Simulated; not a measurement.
# Mn2F4, PBE: a self-consistent calculation at fixed positions

Program: an electronic-structure code (development build), plane waves with its own PAW datasets. The cell matches entry 9009076 of the Crystallography Open Database, at 1.042 times its volume per atom.

## Input

Lengths are in Å, energies in eV and positions fractional. Keys for the starting density, mixing and convergence are left out.

```yaml
crystal:
  lattice:
    - [4.940107, 0.0, 0.0]
    - [0.0, 4.940107, 0.0]
    - [0.0, 0.0, 3.355206]
  atoms:
    - { symbol: Mn, position: [0.0, 0.0, 0.0], spin: 4.5, spin_axis: [0.44721, 0.0, 0.89443] }
    - { symbol: Mn, position: [0.5, 0.5, 0.5], spin: 4.5, spin_axis: [0.44721, 0.0, -0.89443] }
    - { symbol: F, position: [0.305, 0.305, 0.0] }
    - { symbol: F, position: [0.195, 0.805, 0.5] }
    - { symbol: F, position: [0.695, 0.695, 0.0] }
    - { symbol: F, position: [0.805, 0.195, 0.5] }
kpoints:
  mp_grid: { grid: [4, 4, 5], shift: [0.0, 0.0, 0.5] }
magnetization:
  noncollinear: true
  spin_orbit: false
scf:
  occupations: { method: fermi_dirac, width: 0.0156 }
hamiltonian:
  pseudopotentials: { kind: paw }
  xc: pbe
basis:
  ecutwfc: 420
```

## Result

- Free energy: -11034.0879 eV per cell, -1839.0147 eV per atom (its zero depends on the PAW datasets)
- Energy extrapolated to zero smearing: -11034.0879 eV per cell
- Valence electrons: 58
- k-points at the start of the run: 18
- Spin: spinor wavefunctions
- Total spin moment of the cell: about (0.0, 0.0, 0.0) μB

Electrons near each atom are the smooth valence density's integral over a sphere (radii in Å: Mn 1.40, F 0.96). The spheres may overlap, only waves up to 11 Å⁻¹ are summed, and the values aren't ionic charges. The spin moments are the program's own, under a smooth weight round each atom that overlaps its neighbours', so an atom can show some of a neighbour's spin and they needn't add up to the total.

| Atom | Electrons | Spin moment (x, y, z), μB |
|---|---|---|
| Mn 1 | 13.99 | 0.01, 0.00, 4.27 |
| Mn 2 | 13.99 | 0.01, 0.00, -4.27 |
| F 3 | 6.72 | 0.00, 0.00, -0.11 |
| F 4 | 6.72 | 0.00, 0.00, 0.11 |
| F 5 | 6.72 | 0.00, 0.00, -0.11 |
| F 6 | 6.72 | 0.00, 0.00, 0.11 |

Long-wave Fourier components of the smooth valence density, as its integral over the cell times exp(-iG·r), in electrons:

| h k l | d, Å | Re | Im |
|---|---|---|---|
| 1 1 0 | 3.493 | 24.9 | 0.00 |
| 1 -1 0 | 3.493 | 24.9 | 0.00 |
| 0 1 1 | 2.776 | 12.6 | 0.00 |
| 0 1 -1 | 2.776 | 12.6 | 0.00 |
| 1 0 1 | 2.776 | 12.6 | 0.00 |
| 1 0 -1 | 2.776 | 12.6 | 0.00 |
| 0 2 0 | 2.470 | 3.38 | 0.00 |
| 2 0 0 | 2.470 | 3.38 | 0.00 |
| 1 1 1 | 2.420 | -17.0 | 0.00 |
| 1 1 -1 | 2.420 | -17.0 | 0.00 |
| 1 -1 1 | 2.420 | 17.0 | 0.00 |
| 1 -1 -1 | 2.420 | 17.0 | 0.00 |
| 1 2 0 | 2.209 | 10.6 | 0.00 |
| 1 -2 0 | 2.209 | -10.6 | 0.00 |

This state isn't known to be the ground state.
